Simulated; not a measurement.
# Al2Se4Hg, PBE: a self-consistent calculation at fixed positions

Program: an electronic-structure code (development build), plane waves with its own PAW datasets. The cell is a known structure type with other elements put in, then strained and with its atoms displaced. It was generated, and needn't be a real material.

## Input

Lengths are in Å, energies in eV and positions fractional. Keys for the starting density, mixing and convergence are left out.

```yaml
crystal:
  lattice:
    - [0.000697, 5.725147, 0.013125]
    - [5.714377, 0.000697, 0.014398]
    - [2.843016, 2.849686, -5.76345]
  atoms:
    - { symbol: Al, position: [0.771628, 0.232029, 0.525584] }
    - { symbol: Se, position: [0.357451, 0.314545, 0.77899] }
    - { symbol: Se, position: [0.601385, 0.106141, 0.240822] }
    - { symbol: Se, position: [0.907884, 0.879813, 0.705253] }
    - { symbol: Se, position: [0.151784, 0.651197, 0.208271] }
    - { symbol: Hg, position: [0.034052, 0.007808, 0.99898] }
    - { symbol: Al, position: [0.493887, 0.48128, 0.031418] }
kpoints:
  mp_grid: { grid: [4, 4, 3], shift: [0.0, 0.5, 0.5] }
magnetization:
  spin_polarized: false
scf:
  occupations: { method: fermi_dirac }
  lower_state_search: "off"
hamiltonian:
  pseudopotentials: { kind: paw }
  xc: pbe
basis:
  ecutwfc: 420
```

## Result

- Free energy: -36765.4437 eV per cell, -5252.2062 eV per atom (its zero depends on the PAW datasets)
- Energy extrapolated to zero smearing: -36765.4436 eV per cell
- Valence electrons: 90
- k-points at the start of the run: 24
- Spin: not polarised

Electrons near each atom are the smooth valence density's integral over a sphere (radii in Å: Al 1.40, Se 1.40, Hg 1.40). The spheres may overlap, only waves up to 11 Å⁻¹ are summed, and the values aren't ionic charges.

| Atom | Electrons |
|---|---|
| Al 1 | 2.02 |
| Se 2 | 15.59 |
| Se 3 | 15.07 |
| Se 4 | 15.08 |
| Se 5 | 15.33 |
| Hg 6 | 19.18 |
| Al 7 | 2.10 |

Long-wave Fourier components of the smooth valence density, as its integral over the cell times exp(-iG·r), in electrons:

| h k l | d, Å | Re | Im |
|---|---|---|---|
| 0 0 1 | 5.777 | 20.4 | -0.18 |
| 1 0 0 | 5.139 | 14.7 | -8.39 |
| 0 1 0 | 5.132 | 22.7 | -3.08 |
| 1 0 1 | 5.121 | 11.6 | -5.13 |
| 0 1 1 | 5.112 | 15.6 | -0.36 |
| 1 1 1 | 4.045 | 14.4 | -4.97 |
| 1 -1 0 | 4.044 | 14.2 | -8.20 |
| 1 1 0 | 3.324 | 12.3 | 40.5 |
| 1 -1 1 | 3.313 | 14.2 | 42.2 |
| 1 -1 -1 | 3.312 | 5.01 | -47.1 |
| 1 1 2 | 3.303 | 25.9 | -48.2 |
| 1 0 -1 | 3.202 | 9.01 | -13.7 |
| 0 1 -1 | 3.201 | 3.41 | -3.69 |
| 1 0 2 | 3.189 | 17.1 | -7.49 |

This state isn't known to be the ground state.
